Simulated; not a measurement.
# Sn4Zn4Ba2, r2SCAN: a self-consistent calculation at fixed positions

Program: an electronic-structure code (development build), plane waves with its own PAW datasets. The cell is disordered. It was generated, and needn't be a real material.

## Input

Lengths are in Å, energies in eV and positions fractional. Keys for the starting density, mixing and convergence are left out.

```yaml
crystal:
  lattice:
    - [5.61663, -0.518513, -0.582169]
    - [-1.236035, 5.956766, -1.400975]
    - [0.888167, 1.180866, 7.393164]
  atoms:
    - { symbol: Sn, position: [0.512939, 0.979039, 0.353409] }
    - { symbol: Sn, position: [0.016726, 0.795408, 0.440109] }
    - { symbol: Zn, position: [0.747715, 0.003354, 0.803332] }
    - { symbol: Zn, position: [0.844781, 0.827301, 0.113324] }
    - { symbol: Ba, position: [0.4577, 0.479765, 0.450135] }
    - { symbol: Ba, position: [0.9141, 0.344956, 0.150777] }
    - { symbol: Sn, position: [0.232267, 0.006211, 0.767129] }
    - { symbol: Sn, position: [0.070772, 0.394927, 0.751414] }
    - { symbol: Zn, position: [0.6879, 0.556288, 0.83621] }
    - { symbol: Zn, position: [0.395119, 0.765116, 0.996915] }
kpoints:
  mp_grid: { grid: [4, 3, 3], shift: [0.0, 0.0, 0.0] }
magnetization:
  spin_polarized: false
scf:
  occupations: { method: cold, width: 0.0863 }
  lower_state_search: "off"
hamiltonian:
  pseudopotentials: { kind: paw }
  xc: r2scan
basis:
  ecutwfc: 500
```

## Result

- Free energy: -49384.9887 eV per cell, -4938.4989 eV per atom (its zero depends on the PAW datasets)
- Energy extrapolated to zero smearing: -49384.9880 eV per cell
- Valence electrons: 124
- k-points at the start of the run: 19
- Spin: not polarised

Electrons near each atom are the smooth valence density's integral over a sphere (radii in Å: Sn 1.40, Zn 1.40, Ba 1.40). The spheres may overlap, only waves up to 11 Å⁻¹ are summed, and the values aren't ionic charges.

| Atom | Electrons |
|---|---|
| Sn 1 | 12.33 |
| Sn 2 | 12.34 |
| Zn 3 | 11.22 |
| Zn 4 | 11.31 |
| Ba 5 | 7.50 |
| Ba 6 | 7.49 |
| Sn 7 | 12.29 |
| Sn 8 | 12.38 |
| Zn 9 | 11.23 |
| Zn 10 | 11.22 |

Long-wave Fourier components of the smooth valence density, as its integral over the cell times exp(-iG·r), in electrons:

| h k l | d, Å | Re | Im |
|---|---|---|---|
| 0 0 1 | 7.504 | 8.22 | 14.5 |
| 0 1 0 | 5.999 | 13.1 | 22.2 |
| 1 0 0 | 5.473 | 4.38 | 7.67 |
| 0 1 -1 | 4.924 | -12.4 | 10.4 |
| 1 -1 0 | 4.701 | -1.90 | 2.95 |
| 0 1 1 | 4.479 | 9.07 | 1.21 |
| 1 0 -1 | 4.473 | -6.14 | 4.90 |
| 1 0 1 | 4.373 | 4.74 | 16.5 |
| 1 -1 1 | 4.087 | -2.41 | 18.8 |
| 1 -1 -1 | 3.888 | 3.89 | 7.88 |
| 0 0 2 | 3.752 | -13.1 | 21.7 |
| 1 1 0 | 3.602 | -9.50 | -5.57 |
| 1 1 -1 | 3.345 | -14.7 | -15.4 |
| 0 1 -2 | 3.329 | -1.62 | 15.2 |

This state isn't known to be the ground state.
